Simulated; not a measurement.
# Fe2Li2As2, r2SCAN: a self-consistent calculation at fixed positions

Program: an electronic-structure code (development build), plane waves with its own PAW datasets. The cell is strained, with displaced atoms. It was generated, and needn't be a real material.

## Input

Lengths are in Å, energies in eV and positions fractional. Keys for the starting density, mixing and convergence are left out.

```yaml
crystal:
  lattice:
    - [3.75371, 0.052302, -0.010872]
    - [0.052302, 3.824588, 0.016941]
    - [-0.018281, 0.028485, 6.334148]
  atoms:
    - { symbol: Fe, position: [0.01764, 0.010989, 0.001192] }
    - { symbol: Fe, position: [0.496329, 0.493886, 0.993206] }
    - { symbol: Li, position: [0.504674, 0.992655, 0.751828] }
    - { symbol: Li, position: [0.009471, 0.493168, 0.251756] }
    - { symbol: As, position: [0.477399, 0.00168, 0.247828] }
    - { symbol: As, position: [0.978455, 0.491721, 0.774018] }
kpoints:
  mp_grid: { grid: [5, 5, 3], shift: [0.0, 0.0, 0.0] }
magnetization:
  spin_polarized: false
scf:
  occupations: { method: tetrahedron }
  lower_state_search: "off"
hamiltonian:
  pseudopotentials: { kind: paw }
  xc: r2scan
basis:
  ecutwfc: 500
```

## Result

- Free energy: -19111.8532 eV per cell, -3185.3089 eV per atom (its zero depends on the PAW datasets)
- Valence electrons: 68
- k-points at the start of the run: 38
- Spin: not polarised

Electrons near each atom are the smooth valence density's integral over a sphere (radii in Å: Fe 1.40, Li 1.40, As 1.40). The spheres may overlap, only waves up to 11 Å⁻¹ are summed, and the values aren't ionic charges.

| Atom | Electrons |
|---|---|
| Fe 1 | 16.11 |
| Fe 2 | 16.11 |
| Li 3 | 3.11 |
| Li 4 | 3.08 |
| As 5 | 14.26 |
| As 6 | 14.43 |

Long-wave Fourier components of the smooth valence density, as its integral over the cell times exp(-iG·r), in electrons:

| h k l | d, Å | Re | Im |
|---|---|---|---|
| 0 0 1 | 6.334 | 31.7 | 0.36 |
| 0 1 0 | 3.823 | -0.01 | -2.11 |
| 1 0 0 | 3.753 | -0.07 | -1.86 |
| 0 1 1 | 3.286 | -1.16 | -19.3 |
| 0 1 -1 | 3.260 | -1.69 | 16.4 |
| 1 0 -1 | 3.237 | 4.41 | -17.7 |
| 1 0 1 | 3.220 | -1.74 | 14.8 |
| 0 0 2 | 3.167 | -0.57 | 3.74 |
| 1 1 0 | 2.716 | -0.65 | -4.28 |
| 1 -1 0 | 2.642 | -0.51 | -2.48 |
| 1 1 1 | 2.498 | 19.2 | -0.96 |
| 1 1 -1 | 2.494 | 18.2 | -2.01 |
| 0 1 2 | 2.450 | -0.21 | -4.27 |
| 1 -1 -1 | 2.447 | 19.1 | -1.07 |

This state isn't known to be the ground state.
